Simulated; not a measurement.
# Si6Os6Nd3, PBE: a self-consistent calculation at fixed positions

Program: an electronic-structure code (development build), plane waves with its own PAW datasets. The cell is a slab in vacuum. It was generated, and needn't be a real material.

## Input

Lengths are in Å, energies in eV and positions fractional. Keys for the starting density, mixing and convergence are left out.

```yaml
crystal:
  lattice:
    - [5.599753, 0.0, 0.0]
    - [1.468074, -3.658402, 0.0]
    - [0.0, 0.0, 19.292587]
  atoms:
    - { symbol: Si, position: [0.501147, 0.181781, 0.17136] }
    - { symbol: Si, position: [0.765547, 0.010441, 0.368212] }
    - { symbol: Si, position: [0.055557, 0.842608, 0.561413] }
    - { symbol: Si, position: [0.796501, 0.594821, 0.027986] }
    - { symbol: Si, position: [0.071624, 0.391668, 0.218764] }
    - { symbol: Si, position: [0.343264, 0.209628, 0.410235] }
    - { symbol: Os, position: [0.569034, 0.222769, 0.047279] }
    - { symbol: Os, position: [0.846904, 0.014286, 0.24357] }
    - { symbol: Os, position: [0.130713, 0.831087, 0.44138] }
    - { symbol: Os, position: [0.710443, 0.602642, 0.146363] }
    - { symbol: Os, position: [0.990872, 0.40405, 0.340707] }
    - { symbol: Os, position: [0.25494, 0.220519, 0.53801] }
    - { symbol: Nd, position: [0.148408, 0.899938, 0.099736] }
    - { symbol: Nd, position: [0.405503, 0.704174, 0.290357] }
    - { symbol: Nd, position: [0.694837, 0.538124, 0.486732] }
kpoints:
  mp_grid: { grid: [4, 5, 1], shift: [0.5, 0.0, 0.0] }
magnetization:
  spin_polarized: false
scf:
  occupations: { method: fermi_dirac }
  lower_state_search: "off"
hamiltonian:
  pseudopotentials: { kind: paw }
  xc: pbe
basis:
  ecutwfc: 420
```

## Result

- Free energy: -94112.9209 eV per cell, -6274.1947 eV per atom (its zero depends on the PAW datasets)
- Energy extrapolated to zero smearing: -94112.1278 eV per cell
- Valence electrons: 162
- k-points at the start of the run: 10
- Spin: not polarised

Electrons near each atom are the smooth valence density's integral over a sphere (radii in Å: Si 1.40, Os 1.40, Nd 1.40). The spheres may overlap, only waves up to 11 Å⁻¹ are summed, and the values aren't ionic charges.

| Atom | Electrons |
|---|---|
| Si 1 | 4.57 |
| Si 2 | 4.32 |
| Si 3 | 3.99 |
| Si 4 | 3.87 |
| Si 5 | 4.42 |
| Si 6 | 4.42 |
| Os 7 | 15.01 |
| Os 8 | 15.37 |
| Os 9 | 15.36 |
| Os 10 | 15.44 |
| Os 11 | 15.37 |
| Os 12 | 15.09 |
| Nd 13 | 11.65 |
| Nd 14 | 11.70 |
| Nd 15 | 11.63 |

Long-wave Fourier components of the smooth valence density, as its integral over the cell times exp(-iG·r), in electrons:

| h k l | d, Å | Re | Im |
|---|---|---|---|
| 0 0 1 | 19.293 | -22.3 | -81.9 |
| 0 0 2 | 9.646 | 18.9 | -12.3 |
| 0 0 3 | 6.431 | -16.2 | -13.9 |
| 1 0 0 | 5.197 | 9.83 | 3.52 |
| 1 0 1 | 5.018 | -5.08 | 13.2 |
| 1 0 -1 | 5.018 | -31.6 | 31.7 |
| 0 0 4 | 4.823 | 12.0 | -20.2 |
| 1 0 2 | 4.575 | -0.04 | -0.02 |
| 1 0 -2 | 4.575 | -16.3 | -28.5 |
| 1 0 3 | 4.042 | -0.13 | 0.25 |
| 1 0 -3 | 4.042 | 0.88 | -1.92 |
| 0 0 5 | 3.858 | -19.9 | -5.09 |
| 1 1 0 | 3.712 | 8.19 | -9.49 |
| 0 1 0 | 3.658 | -0.24 | 0.07 |

This state isn't known to be the ground state.
